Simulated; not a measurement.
# Rb2Li2Cr2O8S, a composed functional: a self-consistent calculation at fixed positions

Program: an electronic-structure code (development build), plane waves with its own PAW datasets. The cell is a crystal's, with a point defect. It was generated, and needn't be a real material.

## Input

Lengths are in Å, energies in eV and positions fractional. Keys for the starting density, mixing and convergence are left out.

```yaml
crystal:
  lattice:
    - [5.588432, -0.000244, 0.002994]
    - [-2.794427, 4.840107, 0.006841]
    - [0.005057, 0.016263, 9.426479]
  atoms:
    - { symbol: Rb, position: [0.006353, 0.011423, 0.008884] }
    - { symbol: Rb, position: [0.995366, 0.998429, 0.500826] }
    - { symbol: Li, position: [0.31701, 0.637857, 0.17227] }
    - { symbol: Li, position: [0.659881, 0.330533, 0.678711] }
    - { symbol: Cr, position: [0.340324, 0.691436, 0.790541] }
    - { symbol: Cr, position: [0.668351, 0.341821, 0.297732] }
    - { symbol: O, position: [0.308349, 0.657668, 0.977342] }
    - { symbol: O, position: [0.634913, 0.320713, 0.476664] }
    - { symbol: O, position: [0.401134, 0.364071, 0.236753] }
    - { symbol: O, position: [0.627152, 0.019776, 0.242351] }
    - { symbol: O, position: [0.97116, 0.606675, 0.230995] }
    - { symbol: O, position: [0.343691, 0.381795, 0.740671] }
    - { symbol: O, position: [0.051754, 0.644986, 0.732956] }
    - { symbol: O, position: [0.607163, 0.955107, 0.741428] }
    - { symbol: S, position: [0.420317, 0.595312, 0.448267] }
kpoints:
  mp_grid: { grid: [4, 4, 2], shift: [0.0, 0.0, 0.0] }
magnetization:
  spin_polarized: false
scf:
  occupations: { method: fermi_dirac }
  lower_state_search: "off"
hamiltonian:
  pseudopotentials: { kind: paw }
  xc: { exchange: b88, correlation: pbe }
total_charge: 1
basis:
  ecutwfc: 420
```

## Result

- Free energy: -19200.3624 eV per cell, -1280.0242 eV per atom (its zero depends on the PAW datasets)
- Energy extrapolated to zero smearing: -19200.2547 eV per cell
- Valence electrons: 105
- k-points at the start of the run: 20
- Spin: not polarised

Electrons near each atom are the smooth valence density's integral over a sphere (radii in Å: Rb 1.40, Li 1.40, Cr 1.40, O 0.95, S 1.32). The spheres may overlap, only waves up to 11 Å⁻¹ are summed, and the values aren't ionic charges.

| Atom | Electrons |
|---|---|
| Rb 1 | 7.43 |
| Rb 2 | 7.49 |
| Li 3 | 3.72 |
| Li 4 | 3.24 |
| Cr 5 | 16.53 |
| Cr 6 | 15.89 |
| O 7 | 5.58 |
| O 8 | 5.60 |
| O 9 | 5.63 |
| O 10 | 5.51 |
| O 11 | 5.59 |
| O 12 | 5.52 |
| O 13 | 5.72 |
| O 14 | 5.79 |
| S 15 | 4.84 |

Long-wave Fourier components of the smooth valence density, as its integral over the cell times exp(-iG·r), in electrons:

| h k l | d, Å | Re | Im |
|---|---|---|---|
| 0 0 1 | 9.426 | -5.43 | -1.89 |
| 1 -1 0 | 4.840 | -9.69 | 3.56 |
| 0 1 0 | 4.840 | -13.6 | 3.32 |
| 1 0 0 | 4.840 | -15.3 | -4.18 |
| 0 0 2 | 4.713 | -27.6 | 8.09 |
| 0 1 1 | 4.312 | -16.8 | 16.2 |
| 1 0 1 | 4.310 | 24.7 | -13.2 |
| 1 -1 -1 | 4.307 | 16.3 | 14.6 |
| 1 -1 1 | 4.304 | -21.9 | 9.95 |
| 1 0 -1 | 4.301 | -15.0 | -14.9 |
| 0 1 -1 | 4.300 | 22.1 | 10.1 |
| 0 1 2 | 3.382 | 15.5 | -5.58 |
| 1 0 2 | 3.381 | 16.7 | -8.73 |
| 1 -1 -2 | 3.378 | 21.4 | 5.69 |

This state isn't known to be the ground state.
